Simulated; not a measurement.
# Be2LaAu3, r2SCAN: a self-consistent calculation at fixed positions

Program: an electronic-structure code (development build), plane waves with its own PAW datasets. The cell is a known structure type with other elements put in, at an estimated volume. It was generated, and needn't be a real material.

## Input

Lengths are in Å, energies in eV and positions fractional. Keys for the starting density, mixing and convergence are left out.

```yaml
crystal:
  lattice:
    - [2.651667, 4.59282, 0.0]
    - [-2.651667, 4.59282, 0.0]
    - [0.0, 0.0, 4.308422]
  atoms:
    - { symbol: Be, position: [0.3333, 0.3334, 0.0] }
    - { symbol: Be, position: [0.6666, 0.6667, 0.0] }
    - { symbol: La, position: [0.0, 0.0, 0.0] }
    - { symbol: Au, position: [0.5, 0.5, 0.5] }
    - { symbol: Au, position: [0.5, 0.0, 0.5] }
    - { symbol: Au, position: [0.0, 0.5, 0.5] }
kpoints:
  mp_grid: { grid: [4, 4, 4], shift: [0.0, 0.0, 0.0] }
magnetization:
  spin_polarized: false
scf:
  occupations: { method: fermi_dirac }
  lower_state_search: "off"
hamiltonian:
  pseudopotentials: { kind: paw }
  xc: r2scan
basis:
  ecutwfc: 500
```

## Result

- Free energy: -45943.3653 eV per cell, -7657.2275 eV per atom (its zero depends on the PAW datasets)
- Energy extrapolated to zero smearing: -45943.3085 eV per cell
- Valence electrons: 72
- k-points at the start of the run: 21
- Spin: not polarised

Electrons near each atom are the smooth valence density's integral over a sphere (radii in Å: Be 1.31, La 1.40, Au 1.40). The spheres may overlap, only waves up to 11 Å⁻¹ are summed, and the values aren't ionic charges.

| Atom | Electrons |
|---|---|
| Be 1 | 1.70 |
| Be 2 | 1.70 |
| La 3 | 8.16 |
| Au 4 | 18.10 |
| Au 5 | 18.10 |
| Au 6 | 18.10 |

Long-wave Fourier components of the smooth valence density, as its integral over the cell times exp(-iG·r), in electrons:

| h k l | d, Å | Re | Im |
|---|---|---|---|
| 0 1 0 | 4.593 | -9.71 | 0.00 |
| 1 0 0 | 4.593 | -9.71 | 0.00 |
| 1 1 0 | 4.593 | -9.71 | 0.00 |
| 0 0 1 | 4.308 | -36.0 | 0.00 |
| 0 1 1 | 3.142 | 15.8 | 0.00 |
| 0 1 -1 | 3.142 | 15.8 | 0.00 |
| 1 0 1 | 3.142 | 15.8 | 0.00 |
| 1 0 -1 | 3.142 | 15.8 | 0.00 |
| 1 1 1 | 3.142 | 15.8 | 0.00 |
| 1 1 -1 | 3.142 | 15.8 | 0.00 |
| 1 -1 0 | 2.652 | -6.74 | 0.00 |
| 1 2 0 | 2.652 | -6.74 | 0.00 |
| 2 1 0 | 2.652 | -6.74 | 0.00 |
| 0 2 0 | 2.296 | 28.2 | 0.00 |

This state isn't known to be the ground state.
